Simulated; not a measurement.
# Se6La7, a composed functional: a self-consistent calculation at fixed positions

Program: an electronic-structure code (development build), plane waves with its own PAW datasets. The system is an isolated atom, molecule or cluster in a periodic box.

## Input

Lengths are in Å, energies in eV and positions fractional. Keys for the starting density, mixing and convergence are left out.

```yaml
crystal:
  lattice:
    - [14.849422, 0.0, 0.0]
    - [0.0, 11.911572, 0.0]
    - [0.0, 0.0, 16.324293]
  atoms:
    - { symbol: Se, position: [0.301024752, 0.46898137, 0.486584588] }
    - { symbol: La, position: [0.257221787, 0.648885223, 0.608147804] }
    - { symbol: La, position: [0.281915196, 0.62100904, 0.342075011] }
    - { symbol: Se, position: [0.458515991, 0.679337454, 0.621839042] }
    - { symbol: Se, position: [0.517862379, 0.346779825, 0.645147347] }
    - { symbol: La, position: [0.47556361, 0.526716056, 0.766017742] }
    - { symbol: Se, position: [0.48228387, 0.653127163, 0.35558659] }
    - { symbol: Se, position: [0.542410535, 0.320662546, 0.377048832] }
    - { symbol: La, position: [0.500745467, 0.499510598, 0.499265587] }
    - { symbol: La, position: [0.524893967, 0.470850486, 0.233982258] }
    - { symbol: Se, position: [0.698706884, 0.530327094, 0.512816099] }
    - { symbol: La, position: [0.717498206, 0.378280954, 0.657029306] }
    - { symbol: La, position: [0.742778213, 0.352172428, 0.391396311] }
kpoints:
  mp_grid: { grid: [1, 1, 1], shift: [0.0, 0.0, 0.0] }
magnetization:
  spin_polarized: false
scf:
  occupations: { method: fermi_dirac }
  lower_state_search: "off"
hamiltonian:
  pseudopotentials: { kind: paw }
  xc: { exchange: r2scan, correlation: pbe }
total_charge: -1
basis:
  ecutwfc: 500
```

## Result

- Free energy: -76720.9917 eV per cell, -5901.6147 eV per atom (its zero depends on the PAW datasets)
- Energy extrapolated to zero smearing: -76720.6056 eV per cell
- Valence electrons: 174
- k-points at the start of the run: 1
- Spin: not polarised

Electrons near each atom are the smooth valence density's integral over a sphere (radii in Å: Se 1.40, La 1.40). The spheres may overlap, only waves up to 11 Å⁻¹ are summed, and the values aren't ionic charges.

| Atom | Electrons |
|---|---|
| Se 1 | 15.08 |
| La 2 | 8.10 |
| La 3 | 8.11 |
| Se 4 | 15.07 |
| Se 5 | 15.08 |
| La 6 | 8.08 |
| Se 7 | 15.07 |
| Se 8 | 15.09 |
| La 9 | 8.12 |
| La 10 | 8.08 |
| Se 11 | 15.09 |
| La 12 | 8.11 |
| La 13 | 8.11 |

Long-wave Fourier components of the smooth valence density, as its integral over the cell times exp(-iG·r), in electrons:

| h k l | d, Å | Re | Im |
|---|---|---|---|
| 0 0 1 | 16.324 | -110 | -0.20 |
| 1 0 0 | 14.849 | -108 | 0.16 |
| 0 1 0 | 11.912 | -119 | -0.25 |
| 1 0 1 | 10.985 | 61.2 | -0.06 |
| 1 0 -1 | 10.985 | 61.7 | -0.16 |
| 0 1 1 | 9.622 | 72.9 | 0.15 |
| 0 1 -1 | 9.622 | 76.5 | -0.21 |
| 1 1 0 | 9.292 | 104 | 0.06 |
| 1 -1 0 | 9.292 | 38.6 | -0.32 |
| 0 0 2 | 8.162 | 12.1 | 0.22 |
| 1 1 1 | 8.075 | -54.7 | 0.09 |
| 1 1 -1 | 8.075 | -61.0 | 0.28 |
| 1 -1 1 | 8.075 | -16.8 | 0.05 |
| 1 -1 -1 | 8.075 | -21.0 | 0.00 |

This state isn't known to be the ground state.
